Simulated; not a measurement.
# Zn2, r2SCAN: a self-consistent calculation at fixed positions

Program: an electronic-structure code (development build), plane waves with its own PAW datasets. The cell matches entry 9008522 of the Crystallography Open Database, at 1.009 times its volume per atom.

## Input

Lengths are in Å, energies in eV and positions fractional. Keys for the starting density, mixing and convergence are left out.

```yaml
crystal:
  lattice:
    - [1.336208, 2.314376, 0.0]
    - [-1.336208, 2.314376, 0.0]
    - [0.0, 0.0, 4.960838]
  atoms:
    - { symbol: Zn, position: [0.33333, 0.33334, 0.25] }
    - { symbol: Zn, position: [0.66666, 0.66667, 0.75] }
kpoints:
  mp_grid: { grid: [8, 8, 4], shift: [0.0, 0.0, 0.5] }
magnetization:
  spin_polarized: false
scf:
  occupations: { method: fermi_dirac }
  lower_state_search: "off"
hamiltonian:
  pseudopotentials: { kind: paw }
  xc: r2scan
basis:
  ecutwfc: 500
```

## Result

- Free energy: -6651.2764 eV per cell, -3325.6382 eV per atom (its zero depends on the PAW datasets)
- Energy extrapolated to zero smearing: -6651.2634 eV per cell
- Valence electrons: 24
- k-points at the start of the run: 20
- Spin: not polarised

Electrons near each atom are the smooth valence density's integral over a sphere (radii in Å: Zn 1.40). The spheres may overlap, only waves up to 11 Å⁻¹ are summed, and the values aren't ionic charges.

| Atom | Electrons |
|---|---|
| Zn 1 | 11.26 |
| Zn 2 | 11.26 |

Long-wave Fourier components of the smooth valence density, as its integral over the cell times exp(-iG·r), in electrons:

| h k l | d, Å | Re | Im |
|---|---|---|---|
| 0 0 2 | 2.480 | -15.0 | 0.00 |
| 0 1 0 | 2.314 | -7.12 | 0.00 |
| 1 0 0 | 2.314 | -7.12 | 0.00 |
| 1 1 0 | 2.314 | -7.12 | 0.00 |
| 0 1 1 | 2.097 | -11.4 | 0.00 |
| 0 1 -1 | 2.097 | 11.4 | 0.00 |
| 1 0 1 | 2.097 | -11.4 | 0.00 |
| 1 0 -1 | 2.097 | 11.4 | 0.00 |
| 1 1 1 | 2.097 | 11.4 | 0.00 |
| 1 1 -1 | 2.097 | -11.4 | 0.00 |
| 0 1 2 | 1.692 | 5.52 | 0.00 |
| 0 1 -2 | 1.692 | 5.52 | 0.00 |
| 1 0 2 | 1.692 | 5.52 | 0.00 |
| 1 0 -2 | 1.692 | 5.52 | 0.00 |

This state isn't known to be the ground state.
